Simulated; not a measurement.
# H8N4Li4, a composed functional: a self-consistent calculation at fixed positions

Program: an electronic-structure code (development build), plane waves with its own PAW datasets. The cell is strained, with displaced atoms. It was generated, and needn't be a real material.

## Input

Lengths are in Å, energies in eV and positions fractional. Keys for the starting density, mixing and convergence are left out.

```yaml
crystal:
  lattice:
    - [-0.055368, 5.006979, -0.018464]
    - [4.931869, -0.055368, -0.0223]
    - [2.461006, 2.494647, -5.126212]
  atoms:
    - { symbol: H, position: [0.486493, 0.51026, 0.757324] }
    - { symbol: H, position: [0.497251, 0.245606, 0.240768] }
    - { symbol: H, position: [0.754589, 0.733526, 0.761386] }
    - { symbol: H, position: [0.268011, 0.516047, 0.236977] }
    - { symbol: "N", position: [0.359592, 0.333709, 0.772523] }
    - { symbol: "N", position: [0.654136, 0.122318, 0.235319] }
    - { symbol: "N", position: [0.868484, 0.890965, 0.766591] }
    - { symbol: "N", position: [0.115336, 0.645009, 0.230715] }
    - { symbol: Li, position: [0.999046, 0.997896, 0.006662] }
    - { symbol: Li, position: [0.752778, 0.24857, 0.501802] }
    - { symbol: Li, position: [0.505079, 0.002501, 0.995713] }
    - { symbol: Li, position: [0.003772, 0.493682, 0.001085] }
    - { symbol: H, position: [0.296817, 0.426305, 0.619637] }
    - { symbol: H, position: [0.577091, 0.926872, 0.376044] }
    - { symbol: H, position: [0.075855, 0.950273, 0.627733] }
    - { symbol: H, position: [0.047712, 0.701161, 0.373027] }
kpoints:
  mp_grid: { grid: [4, 4, 4], shift: [0.0, 0.0, 0.0] }
magnetization:
  spin_polarized: false
scf:
  occupations: { method: fermi_dirac }
  lower_state_search: "off"
hamiltonian:
  pseudopotentials: { kind: paw }
  xc: { exchange: r2scan, correlation: pbe }
basis:
  ecutwfc: 500
```

## Result

- Free energy: -2496.9858 eV per cell, -156.0616 eV per atom (its zero depends on the PAW datasets)
- Energy extrapolated to zero smearing: -2496.9858 eV per cell
- Valence electrons: 40
- k-points at the start of the run: 36
- Spin: not polarised

Electrons near each atom are the smooth valence density's integral over a sphere (radii in Å: H 0.66, N 1.02, Li 1.40). The spheres may overlap, only waves up to 11 Å⁻¹ are summed, and the values aren't ionic charges.

| Atom | Electrons |
|---|---|
| H 1 | 0.99 |
| H 2 | 1.01 |
| H 3 | 1.07 |
| H 4 | 1.00 |
| N 5 | 5.29 |
| N 6 | 5.42 |
| N 7 | 5.40 |
| N 8 | 5.39 |
| Li 9 | 3.54 |
| Li 10 | 3.05 |
| Li 11 | 3.29 |
| Li 12 | 3.18 |
| H 13 | 0.91 |
| H 14 | 1.13 |
| H 15 | 1.03 |
| H 16 | 1.08 |

Long-wave Fourier components of the smooth valence density, as its integral over the cell times exp(-iG·r), in electrons:

| h k l | d, Å | Re | Im |
|---|---|---|---|
| 0 0 1 | 5.106 | 5.00 | -0.08 |
| 1 0 1 | 4.508 | 2.26 | -2.22 |
| 1 0 0 | 4.481 | 2.40 | 1.98 |
| 0 1 1 | 4.456 | 2.76 | 1.92 |
| 0 1 0 | 4.425 | 3.07 | -2.02 |
| 1 -1 0 | 3.553 | -2.88 | 0.20 |
| 1 1 1 | 3.474 | -2.69 | -0.29 |
| 1 -1 -1 | 2.918 | -0.01 | -15.8 |
| 1 -1 1 | 2.914 | 0.19 | 15.8 |
| 1 1 2 | 2.888 | -0.07 | -16.0 |
| 1 1 0 | 2.857 | -0.20 | 15.7 |
| 1 0 2 | 2.825 | 1.49 | 0.47 |
| 0 1 2 | 2.813 | 1.27 | -1.23 |
| 1 0 -1 | 2.805 | 1.49 | -1.18 |

This state isn't known to be the ground state.
